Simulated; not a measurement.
# V4Ga10, PBE: a self-consistent calculation at fixed positions

Program: an electronic-structure code (development build), plane waves with its own PAW datasets. The cell is disordered. It was generated, and needn't be a real material.

## Input

Lengths are in Å, energies in eV and positions fractional. Keys for the starting density, mixing and convergence are left out.

```yaml
crystal:
  lattice:
    - [6.264258, -0.335464, -1.21321]
    - [0.227444, 6.275673, 0.277396]
    - [0.84317, -1.316409, 5.654825]
  atoms:
    - { symbol: V, position: [0.709499, 0.13527, 0.640249] }
    - { symbol: V, position: [0.54517, 0.774372, 0.323401] }
    - { symbol: V, position: [0.995845, 0.808392, 0.673151] }
    - { symbol: V, position: [0.083513, 0.389132, 0.756799] }
    - { symbol: Ga, position: [0.660631, 0.546685, 0.635713] }
    - { symbol: Ga, position: [0.098364, 0.092074, 0.223577] }
    - { symbol: Ga, position: [0.463264, 0.292401, 0.335406] }
    - { symbol: Ga, position: [0.507764, 0.402316, 0.958779] }
    - { symbol: Ga, position: [0.731773, 0.074978, 0.07648] }
    - { symbol: Ga, position: [0.884596, 0.416479, 0.297041] }
    - { symbol: Ga, position: [0.825635, 0.659261, 0.016813] }
    - { symbol: Ga, position: [0.143545, 0.702581, 0.255268] }
    - { symbol: Ga, position: [0.304181, 0.054941, 0.575289] }
    - { symbol: Ga, position: [0.341459, 0.741297, 0.909654] }
kpoints:
  mp_grid: { grid: [3, 3, 3], shift: [0.0, 0.5, 0.0] }
magnetization:
  spin_polarized: false
scf:
  occupations: { method: fermi_dirac }
  lower_state_search: "off"
hamiltonian:
  pseudopotentials: { kind: paw }
  xc: pbe
basis:
  ecutwfc: 420
```

## Result

- Free energy: -49474.1370 eV per cell, -3533.8669 eV per atom (its zero depends on the PAW datasets)
- Energy extrapolated to zero smearing: -49473.9022 eV per cell
- Valence electrons: 182
- k-points at the start of the run: 14
- Spin: not polarised

Electrons near each atom are the smooth valence density's integral over a sphere (radii in Å: V 1.40, Ga 1.40). The spheres may overlap, only waves up to 11 Å⁻¹ are summed, and the values aren't ionic charges.

| Atom | Electrons |
|---|---|
| V 1 | 12.11 |
| V 2 | 12.12 |
| V 3 | 12.07 |
| V 4 | 11.88 |
| Ga 5 | 12.47 |
| Ga 6 | 12.20 |
| Ga 7 | 12.30 |
| Ga 8 | 12.36 |
| Ga 9 | 12.26 |
| Ga 10 | 12.35 |
| Ga 11 | 12.49 |
| Ga 12 | 12.36 |
| Ga 13 | 12.31 |
| Ga 14 | 12.18 |

Long-wave Fourier components of the smooth valence density, as its integral over the cell times exp(-iG·r), in electrons:

| h k l | d, Å | Re | Im |
|---|---|---|---|
| 1 0 0 | 6.383 | -2.57 | 9.78 |
| 0 1 0 | 6.184 | -8.46 | 2.70 |
| 0 0 1 | 5.771 | -0.03 | -7.36 |
| 0 1 -1 | 4.651 | -7.59 | 15.0 |
| 1 -1 0 | 4.513 | -4.84 | -19.4 |
| 1 1 0 | 4.374 | 9.17 | -2.62 |
| 1 0 -1 | 4.358 | 2.98 | 6.08 |
| 1 0 1 | 4.208 | -0.33 | 4.44 |
| 0 1 1 | 3.890 | -11.8 | 5.24 |
| 1 1 -1 | 3.768 | 15.7 | 12.2 |
| 1 -1 1 | 3.750 | 2.77 | 16.3 |
| 1 -1 -1 | 3.388 | -0.21 | 10.9 |
| 1 1 1 | 3.259 | 5.28 | 11.5 |
| 2 0 0 | 3.192 | 2.66 | -9.86 |

This state isn't known to be the ground state.
